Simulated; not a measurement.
# Cl8Tl2PdHg, a composed functional: a self-consistent calculation at fixed positions

Program: an electronic-structure code (development build), plane waves with its own PAW datasets. The cell is a crystal's, with a point defect. It was generated, and needn't be a real material.

## Input

Lengths are in Å, energies in eV and positions fractional. Keys for the starting density, mixing and convergence are left out.

```yaml
crystal:
  lattice:
    - [5.639786, 3.247198, 0.125162]
    - [5.69002, -3.332001, 0.12018]
    - [3.019593, -0.030905, -8.82022]
  atoms:
    - { symbol: Cl, position: [0.915224, 0.923763, 0.685865] }
    - { symbol: Cl, position: [0.084618, 0.070291, 0.307772] }
    - { symbol: Tl, position: [0.379896, 0.408215, 0.83008] }
    - { symbol: Tl, position: [0.601086, 0.603515, 0.138886] }
    - { symbol: Pd, position: [0.02411, 0.989569, 0.987294] }
    - { symbol: Cl, position: [0.366387, 0.343763, 0.485179] }
    - { symbol: Cl, position: [0.678955, 0.63431, 0.514002] }
    - { symbol: Hg, position: [0.848628, 0.85336, 0.399271] }
    - { symbol: Cl, position: [0.936729, 0.345803, 0.857541] }
    - { symbol: Cl, position: [0.647121, 0.088965, 0.142471] }
    - { symbol: Cl, position: [0.130677, 0.621005, 0.127406] }
    - { symbol: Cl, position: [0.366566, 0.899733, 0.85547] }
kpoints:
  mp_grid: { grid: [3, 3, 2], shift: [0.5, 0.5, 0.5] }
magnetization:
  spin_polarized: false
scf:
  occupations: { method: fermi_dirac, width: 0.0642 }
  lower_state_search: "off"
hamiltonian:
  pseudopotentials: { kind: paw }
  xc: { exchange: r2scan, correlation: pbe }
basis:
  ecutwfc: 500
```

## Result

- Free energy: -52400.8050 eV per cell, -4366.7337 eV per atom (its zero depends on the PAW datasets)
- Energy extrapolated to zero smearing: -52400.7057 eV per cell
- Valence electrons: 120
- k-points at the start of the run: 9
- Spin: not polarised

Electrons near each atom are the smooth valence density's integral over a sphere (radii in Å: Cl 1.28, Tl 1.40, Pd 1.40, Hg 1.40). The spheres may overlap, only waves up to 11 Å⁻¹ are summed, and the values aren't ionic charges.

| Atom | Electrons |
|---|---|
| Cl 1 | 6.06 |
| Cl 2 | 6.16 |
| Tl 3 | 11.05 |
| Tl 4 | 11.08 |
| Pd 5 | 17.58 |
| Cl 6 | 6.06 |
| Cl 7 | 6.36 |
| Hg 8 | 18.63 |
| Cl 9 | 6.29 |
| Cl 10 | 6.25 |
| Cl 11 | 6.28 |
| Cl 12 | 6.36 |

Long-wave Fourier components of the smooth valence density, as its integral over the cell times exp(-iG·r), in electrons:

| h k l | d, Å | Re | Im |
|---|---|---|---|
| 0 0 1 | 8.883 | 13.7 | -8.05 |
| 0 1 0 | 5.653 | 14.2 | 14.5 |
| 1 0 0 | 5.584 | 14.8 | 9.79 |
| 1 1 0 | 5.399 | 16.1 | 15.4 |
| 1 1 1 | 5.397 | 25.0 | -13.0 |
| 0 1 1 | 5.159 | 15.0 | -13.9 |
| 1 0 1 | 5.097 | 17.2 | -18.4 |
| 0 1 -1 | 4.456 | -10.8 | -2.16 |
| 0 0 2 | 4.442 | 11.5 | 15.5 |
| 1 0 -1 | 4.428 | -11.6 | -10.5 |
| 1 1 -1 | 4.095 | 17.6 | -16.6 |
| 1 1 2 | 4.093 | -2.31 | -2.43 |
| 0 1 2 | 3.801 | 12.0 | 17.6 |
| 1 0 2 | 3.773 | 14.9 | 16.1 |

This state isn't known to be the ground state.
